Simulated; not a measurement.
# Lu4Tl8Ni4, r2SCAN: a self-consistent calculation at fixed positions

Program: an electronic-structure code (development build), plane waves with its own PAW datasets. The cell is a known structure type with other elements put in, then strained and with its atoms displaced. It was generated, and needn't be a real material.

## Input

Lengths are in Å, energies in eV and positions fractional. Keys for the starting density, mixing and convergence are left out.

```yaml
crystal:
  lattice:
    - [-0.021259, 9.323853, -0.017446]
    - [4.541226, -0.010335, 0.026937]
    - [2.208175, 4.673071, -8.750375]
  atoms:
    - { symbol: Lu, position: [0.829808, 0.308457, 0.398029] }
    - { symbol: Lu, position: [0.221095, 0.660929, 0.573505] }
    - { symbol: Lu, position: [0.744467, 0.526822, 0.045924] }
    - { symbol: Lu, position: [0.236961, 0.543844, 0.043222] }
    - { symbol: Tl, position: [0.981547, 0.908814, 0.133005] }
    - { symbol: Tl, position: [0.082767, 0.053385, 0.83997] }
    - { symbol: Tl, position: [0.483703, 0.315214, 0.352148] }
    - { symbol: Tl, position: [0.151628, 0.228337, 0.398067] }
    - { symbol: Tl, position: [0.531253, 0.690468, 0.582539] }
    - { symbol: Tl, position: [0.89032, 0.763601, 0.579341] }
    - { symbol: Tl, position: [0.575341, 0.013058, 0.827152] }
    - { symbol: Tl, position: [0.389931, 0.963971, 0.173999] }
    - { symbol: Ni, position: [0.411708, 0.18825, 0.662805] }
    - { symbol: Ni, position: [0.952622, 0.070072, 0.671787] }
    - { symbol: Ni, position: [0.606776, 0.901209, 0.28369] }
    - { symbol: Ni, position: [0.137852, 0.888392, 0.28115] }
kpoints:
  mp_grid: { grid: [3, 4, 2], shift: [0.0, 0.0, 0.0] }
magnetization:
  spin_polarized: false
scf:
  occupations: { method: fermi_dirac, width: 0.0739 }
  lower_state_search: "off"
hamiltonian:
  pseudopotentials: { kind: paw }
  xc: r2scan
basis:
  ecutwfc: 500
```

## Result

- Free energy: -174018.0539 eV per cell, -10876.1284 eV per atom (its zero depends on the PAW datasets)
- Energy extrapolated to zero smearing: -174017.9597 eV per cell
- Valence electrons: 276
- k-points at the start of the run: 14
- Spin: not polarised

Electrons near each atom are the smooth valence density's integral over a sphere (radii in Å: Lu 1.40, Tl 1.40, Ni 1.38). The spheres may overlap, only waves up to 11 Å⁻¹ are summed, and the values aren't ionic charges.

| Atom | Electrons |
|---|---|
| Lu 1 | 22.71 |
| Lu 2 | 22.79 |
| Lu 3 | 22.64 |
| Lu 4 | 22.72 |
| Tl 5 | 11.60 |
| Tl 6 | 11.50 |
| Tl 7 | 11.65 |
| Tl 8 | 11.85 |
| Tl 9 | 11.54 |
| Tl 10 | 11.83 |
| Tl 11 | 11.29 |
| Tl 12 | 11.78 |
| Ni 13 | 17.65 |
| Ni 14 | 18.17 |
| Ni 15 | 17.72 |
| Ni 16 | 18.55 |

Long-wave Fourier components of the smooth valence density, as its integral over the cell times exp(-iG·r), in electrons:

| h k l | d, Å | Re | Im |
|---|---|---|---|
| 0 0 1 | 8.755 | -31.2 | -24.4 |
| 1 0 1 | 8.242 | 3.61 | 5.24 |
| 1 0 0 | 8.217 | 11.1 | -16.6 |
| 1 0 2 | 4.955 | -10.1 | 0.58 |
| 1 0 -1 | 4.939 | -10.5 | 1.74 |
| 2 0 1 | 4.662 | -44.0 | 7.54 |
| 0 1 0 | 4.408 | 17.7 | 8.85 |
| 0 1 1 | 4.383 | -6.68 | 21.0 |
| 0 0 2 | 4.377 | 1.72 | -31.9 |
| 2 0 2 | 4.121 | -22.9 | 20.2 |
| 2 0 0 | 4.109 | -11.5 | -8.30 |
| 1 -1 0 | 4.090 | -7.02 | -5.08 |
| 1 1 1 | 4.075 | -33.5 | -3.67 |
| 1 -1 1 | 3.723 | -3.55 | 9.12 |

This state isn't known to be the ground state.
